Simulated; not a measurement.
# Yb2F10, PBE: a self-consistent calculation at fixed positions

Program: an electronic-structure code (development build), plane waves with its own PAW datasets. The cell is a known structure type with other elements put in, at an estimated volume. It was generated, and needn't be a real material.

## Input

Lengths are in Å, energies in eV and positions fractional. Keys for the starting density, mixing and convergence are left out.

```yaml
crystal:
  lattice:
    - [3.26260239, -3.26260239, 6.71241121]
    - [-3.26260239, 3.26260239, 2.23746973]
    - [3.26260239, 3.26260239, -2.23747074]
  atoms:
    - { symbol: Yb, position: [0.0, 0.0, 0.0] }
    - { symbol: Yb, position: [0.5, 0.5, 0.0] }
    - { symbol: F, position: [0.1425, 0.9705, 0.398] }
    - { symbol: F, position: [0.6425, 0.4705, 0.398] }
    - { symbol: F, position: [0.4435, 0.8415, 0.172] }
    - { symbol: F, position: [0.9435, 0.3415, 0.172] }
    - { symbol: F, position: [0.3575, 0.5295, 0.602] }
    - { symbol: F, position: [0.8575, 0.0295, 0.602] }
    - { symbol: F, position: [0.0565, 0.6585, 0.828] }
    - { symbol: F, position: [0.5565, 0.1585, 0.828] }
    - { symbol: F, position: [0.25, 0.25, 0.0] }
    - { symbol: F, position: [0.75, 0.75, 0.0] }
kpoints:
  mp_grid: { grid: [3, 4, 4], shift: [0.5, 0.5, 0.5] }
magnetization:
  spin_polarized: true
scf:
  occupations: { method: gaussian, width: 0.0606 }
hamiltonian:
  pseudopotentials: { kind: paw }
  xc: pbe
basis:
  ecutwfc: 420
```

## Result

- Free energy: -35671.4476 eV per cell, -2972.6206 eV per atom (its zero depends on the PAW datasets)
- Energy extrapolated to zero smearing: -35671.4248 eV per cell
- Valence electrons: 118
- k-points at the start of the run: 24
- Spin: collinear
- Total spin moment of the cell: about 6.0 μB

Electrons near each atom are the smooth valence density's integral over a sphere (radii in Å: Yb 1.40, F 0.96). The spheres may overlap, only waves up to 11 Å⁻¹ are summed, and the values aren't ionic charges. The spin moments are the program's own, from other spheres that don't overlap.

| Atom | Electrons | Spin moment, μB |
|---|---|---|
| Yb 1 | 22.43 | 1.18 |
| Yb 2 | 22.43 | 1.18 |
| F 3 | 6.57 | 0.39 |
| F 4 | 6.57 | 0.39 |
| F 5 | 6.57 | 0.39 |
| F 6 | 6.57 | 0.39 |
| F 7 | 6.57 | 0.39 |
| F 8 | 6.57 | 0.39 |
| F 9 | 6.57 | 0.39 |
| F 10 | 6.57 | 0.39 |
| F 11 | 6.65 | 0.19 |
| F 12 | 6.65 | 0.19 |

Long-wave Fourier components of the smooth valence density, as its integral over the cell times exp(-iG·r), in electrons:

| h k l | d, Å | Re | Im |
|---|---|---|---|
| 0 0 1 | 4.614 | 43.3 | 0.00 |
| 1 -1 0 | 4.614 | 43.3 | 0.00 |
| 2 0 -1 | 3.691 | 36.8 | 0.00 |
| 1 1 -1 | 3.691 | 36.8 | 0.00 |
| 2 0 0 | 3.691 | 36.8 | 0.00 |
| 1 1 0 | 3.691 | 36.8 | 0.00 |
| 1 -1 1 | 3.263 | 28.2 | 0.00 |
| 1 -1 -1 | 3.263 | 28.2 | 0.00 |
| 2 0 -2 | 2.444 | -18.5 | 0.00 |
| 3 -1 -1 | 2.444 | 28.4 | 0.00 |
| 1 1 -2 | 2.444 | 28.3 | 0.00 |
| 3 -1 0 | 2.444 | -18.5 | 0.00 |
| 0 2 -1 | 2.444 | -18.5 | 0.00 |
| 2 0 1 | 2.444 | 28.3 | 0.00 |

This state isn't known to be the ground state.
